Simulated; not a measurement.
# OC, r2SCAN: a self-consistent calculation at fixed positions

Program: an electronic-structure code (development build), plane waves with its own PAW datasets. The system is an isolated atom, molecule or cluster in a periodic box.

## Input

Lengths are in Å, energies in eV and positions fractional. Keys for the starting density, mixing and convergence are left out.

```yaml
crystal:
  lattice:
    - [11.532115, 0.0, 0.0]
    - [0.0, 11.532115, 0.0]
    - [0.0, 0.0, 11.532115]
  atoms:
    - { symbol: O, position: [0.5, 0.5, 0.434753106], spin: 1.0 }
    - { symbol: C, position: [0.5, 0.5, 0.565246894], spin: 1.0 }
kpoints:
  mp_grid: { grid: [1, 1, 1], shift: [0.0, 0.0, 0.0] }
magnetization:
  spin_polarized: true
scf:
  occupations: { method: gaussian, width: 0.1769 }
hamiltonian:
  pseudopotentials: { kind: paw }
  xc: r2scan
basis:
  ecutwfc: 500
```

## Result

- Free energy: -814.3849 eV per cell, -407.1924 eV per atom (its zero depends on the PAW datasets)
- Energy extrapolated to zero smearing: -814.3849 eV per cell
- Valence electrons: 10
- k-points at the start of the run: 1
- Spin: collinear, with every site's spin moment under 0.01 μB

Electrons near each atom are the smooth valence density's integral over a sphere (radii in Å: O 0.95, C 1.06). The spheres may overlap, only waves up to 11 Å⁻¹ are summed, and the values aren't ionic charges.

| Atom | Electrons |
|---|---|
| O 1 | 5.44 |
| C 2 | 3.23 |

Long-wave Fourier components of the smooth valence density, as its integral over the cell times exp(-iG·r), in electrons:

| h k l | d, Å | Re | Im |
|---|---|---|---|
| 0 0 1 | 11.532 | -8.84 | -0.94 |
| 0 1 0 | 11.532 | -9.68 | 0.00 |
| 1 0 0 | 11.532 | -9.68 | 0.00 |
| 0 1 1 | 8.154 | 8.56 | 0.93 |
| 0 1 -1 | 8.154 | 8.56 | -0.93 |
| 1 0 1 | 8.154 | 8.56 | 0.93 |
| 1 0 -1 | 8.154 | 8.56 | -0.93 |
| 1 1 0 | 8.154 | 9.36 | 0.00 |
| 1 -1 0 | 8.154 | 9.36 | 0.00 |
| 1 1 1 | 6.658 | -8.29 | -0.93 |
| 1 1 -1 | 6.658 | -8.29 | 0.93 |
| 1 -1 1 | 6.658 | -8.29 | -0.93 |
| 1 -1 -1 | 6.658 | -8.29 | 0.93 |
| 0 0 2 | 5.766 | 5.91 | 1.77 |

This state isn't known to be the ground state.
